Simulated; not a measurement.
# Sn2H7, PBE: a self-consistent calculation at fixed positions

Program: an electronic-structure code (development build), plane waves with its own PAW datasets. The cell is a crystal's, with a point defect. It was generated, and needn't be a real material.

## Input

Lengths are in Å, energies in eV and positions fractional. Keys for the starting density, mixing and convergence are left out.

```yaml
crystal:
  lattice:
    - [-0.031103, 4.654211, 0.205467]
    - [4.450398, -2.357455, -0.152389]
    - [-0.083191, 1.983061, -7.661909]
  atoms:
    - { symbol: Sn, position: [0.928311, 0.751321, 0.747629] }
    - { symbol: Sn, position: [0.079443, 0.245033, 0.251397] }
    - { symbol: H, position: [0.327879, 0.054236, 0.697843] }
    - { symbol: H, position: [0.028702, 0.543969, 0.191471] }
    - { symbol: H, position: [0.676587, 0.95799, 0.307765] }
    - { symbol: H, position: [0.752232, 0.642798, 0.576042] }
    - { symbol: H, position: [0.685293, 0.848313, 0.923431] }
    - { symbol: H, position: [0.256863, 0.354759, 0.417669] }
    - { symbol: H, position: [0.298708, 0.142334, 0.076753] }
kpoints:
  mp_grid: { grid: [5, 4, 3], shift: [0.5, 0.0, 0.0] }
magnetization:
  spin_polarized: false
scf:
  occupations: { method: fermi_dirac }
  lower_state_search: "off"
hamiltonian:
  pseudopotentials: { kind: paw }
  xc: pbe
basis:
  ecutwfc: 420
```

## Result

- Free energy: -12155.6983 eV per cell, -1350.6331 eV per atom (its zero depends on the PAW datasets)
- Energy extrapolated to zero smearing: -12155.6656 eV per cell
- Valence electrons: 35
- k-points at the start of the run: 31
- Spin: not polarised

Electrons near each atom are the smooth valence density's integral over a sphere (radii in Å: Sn 1.40, H 0.66). The spheres may overlap, only waves up to 11 Å⁻¹ are summed, and the values aren't ionic charges.

| Atom | Electrons |
|---|---|
| Sn 1 | 12.41 |
| Sn 2 | 12.62 |
| H 3 | 0.63 |
| H 4 | 0.64 |
| H 5 | 0.65 |
| H 6 | 0.68 |
| H 7 | 0.62 |
| H 8 | 0.70 |
| H 9 | 0.64 |

Long-wave Fourier components of the smooth valence density, as its integral over the cell times exp(-iG·r), in electrons:

| h k l | d, Å | Re | Im |
|---|---|---|---|
| 0 0 1 | 7.742 | -0.56 | -0.93 |
| 0 1 0 | 4.435 | 1.18 | 0.16 |
| 1 -1 0 | 4.077 | 10.6 | -0.42 |
| 1 0 0 | 4.030 | 17.2 | -0.61 |
| 1 -1 1 | 3.918 | 17.9 | 0.18 |
| 1 0 1 | 3.880 | -9.29 | -0.75 |
| 0 0 2 | 3.871 | -19.6 | -0.57 |
| 0 1 1 | 3.851 | -19.1 | 0.54 |
| 0 1 -1 | 3.846 | 20.9 | -0.44 |
| 1 -1 -1 | 3.360 | -17.5 | -0.07 |
| 1 0 -1 | 3.332 | 8.19 | 0.42 |
| 1 -1 2 | 3.109 | -9.19 | 0.76 |
| 1 0 2 | 3.091 | -15.8 | -0.14 |
| 0 1 2 | 2.919 | -0.56 | 0.44 |

This state isn't known to be the ground state.
